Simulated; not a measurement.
# Yb, HSE06: a self-consistent calculation at fixed positions

Program: an electronic-structure code (development build), plane waves with its own PAW datasets. The cell matches entry 9010997 of the Crystallography Open Database, at 1.037 times its volume per atom.

## Input

Lengths are in Å, energies in eV and positions fractional. Keys for the starting density, mixing and convergence are left out.

```yaml
crystal:
  lattice:
    - [0.0, 2.776681, 2.776681]
    - [2.776681, 0.0, 2.776681]
    - [2.776681, 2.776681, 0.0]
  atoms:
    - { symbol: Yb, position: [0.0, 0.0, 0.0] }
kpoints:
  mp_grid: { grid: [3, 3, 3], shift: [0, 0, 0] }
magnetization:
  spin_polarized: false
scf:
  occupations: { method: fermi_dirac }
hamiltonian:
  pseudopotentials: { kind: paw }
  xc: hse06
basis:
  ecutwfc: 420
```

## Result

The hybrid ran on the mesh above. Its free energy and density were then corrected to a 6×6×6 mesh, by adding the change that a PBE run showed between the two meshes.

- Free energy: -13793.8667 eV per cell, -13793.8667 eV per atom (its zero depends on the PAW datasets)
- Valence electrons: 24
- k-points at the start of the run: 4
- Spin: not polarised

Electrons near each atom are the smooth valence density's integral over a sphere (radii in Å: Yb 1.40). The spheres may overlap, only waves up to 11 Å⁻¹ are summed, and the values aren't ionic charges.

| Atom | Electrons |
|---|---|
| Yb 1 | 21.99 |

Long-wave Fourier components of the smooth valence density, as its integral over the cell times exp(-iG·r), in electrons:

| h k l | d, Å | Re | Im |
|---|---|---|---|
| 0 1 0 | 3.206 | 17.1 | 0.00 |
| 1 0 0 | 3.206 | 17.1 | 0.00 |
| 1 1 1 | 3.206 | 17.1 | 0.00 |
| 0 0 1 | 3.206 | 17.1 | 0.00 |
| 0 1 1 | 2.777 | 15.8 | 0.00 |
| 1 0 1 | 2.777 | 15.8 | 0.00 |
| 1 1 0 | 2.777 | 15.8 | 0.00 |
| 1 2 1 | 1.963 | 11.9 | 0.00 |
| 1 -1 0 | 1.963 | 11.9 | 0.00 |
| 2 1 1 | 1.963 | 11.9 | 0.00 |
| 0 1 -1 | 1.963 | 11.9 | 0.00 |
| 1 0 -1 | 1.963 | 11.9 | 0.00 |
| 1 1 2 | 1.963 | 11.9 | 0.00 |
| 0 2 1 | 1.674 | 9.65 | 0.00 |

This state isn't known to be the ground state.
